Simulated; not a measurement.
# Ni2S2, a composed functional: a self-consistent calculation at fixed positions

Program: an electronic-structure code (development build), plane waves with its own PAW datasets. The cell is a known structure type with other elements put in, at an estimated volume. It was generated, and needn't be a real material.

## Input

Lengths are in Å, energies in eV and positions fractional. Keys for the starting density, mixing and convergence are left out.

```yaml
crystal:
  lattice:
    - [3.821526, 0.0, 0.0]
    - [-1.910763, 3.309542, 0.0]
    - [0.0, 0.0, 6.182107]
  atoms:
    - { symbol: Ni, position: [0.33333, 0.66667, 0.0], spin: 2.0 }
    - { symbol: Ni, position: [0.66666, 0.33333, 0.5], spin: -2.0 }
    - { symbol: S, position: [0.33333, 0.66667, 0.385] }
    - { symbol: S, position: [0.66666, 0.33333, 0.885] }
kpoints:
  mp_grid: { grid: [5, 5, 3], shift: [0, 0, 0] }
magnetization:
  spin_polarized: true
scf:
  occupations: { method: fermi_dirac }
hamiltonian:
  pseudopotentials: { kind: paw }
  xc:
    exchange: pbe
    correlation: pbe
    exx: { coeff: 0.39, omega: 0.254 }
basis:
  ecutwfc: 420
```

## Result

- Free energy: -13483.1522 eV per cell, -3370.7880 eV per atom (its zero depends on the PAW datasets)
- Energy extrapolated to zero smearing: -13483.1522 eV per cell
- Valence electrons: 48
- k-points at the start of the run: 12
- Spin: collinear
- Total spin moment of the cell: about 0.0 μB

Electrons near each atom are the smooth valence density's integral over a sphere (radii in Å: Ni 1.38, S 1.32). The spheres may overlap, only waves up to 11 Å⁻¹ are summed, and the values aren't ionic charges. The spin moments are the program's own, from other spheres that don't overlap.

| Atom | Electrons | Spin moment, μB |
|---|---|---|
| Ni 1 | 17.31 | 1.75 |
| Ni 2 | 17.31 | -1.75 |
| S 3 | 5.53 | -0.03 |
| S 4 | 5.53 | 0.03 |

Long-wave Fourier components of the smooth valence density, as the integral over the cell of the density times exp(-iG·r), in electrons:

| h k l | d, Å | Re | Im |
|---|---|---|---|
| 1 0 0 | 3.309 | -17.1 | -0.04 |
| 1 -1 0 | 3.309 | -17.1 | 0.00 |
| 0 1 0 | 3.309 | -17.1 | -0.04 |
| 0 0 2 | 3.091 | 27.9 | 5.56 |
| 1 0 1 | 2.918 | -2.90 | -19.6 |
| 1 0 -1 | 2.918 | 2.97 | -19.6 |
| 1 -1 1 | 2.918 | 2.96 | 19.7 |
| 1 -1 -1 | 2.918 | -2.96 | 19.7 |
| 0 1 1 | 2.918 | 2.90 | 19.6 |
| 0 1 -1 | 2.918 | -2.97 | 19.6 |
| 1 0 2 | 2.259 | -11.7 | -1.31 |
| 1 0 -2 | 2.259 | -11.6 | 1.21 |
| 1 -1 2 | 2.259 | -11.6 | -1.29 |
| 1 -1 -2 | 2.259 | -11.6 | 1.30 |

This state isn't known to be the ground state.
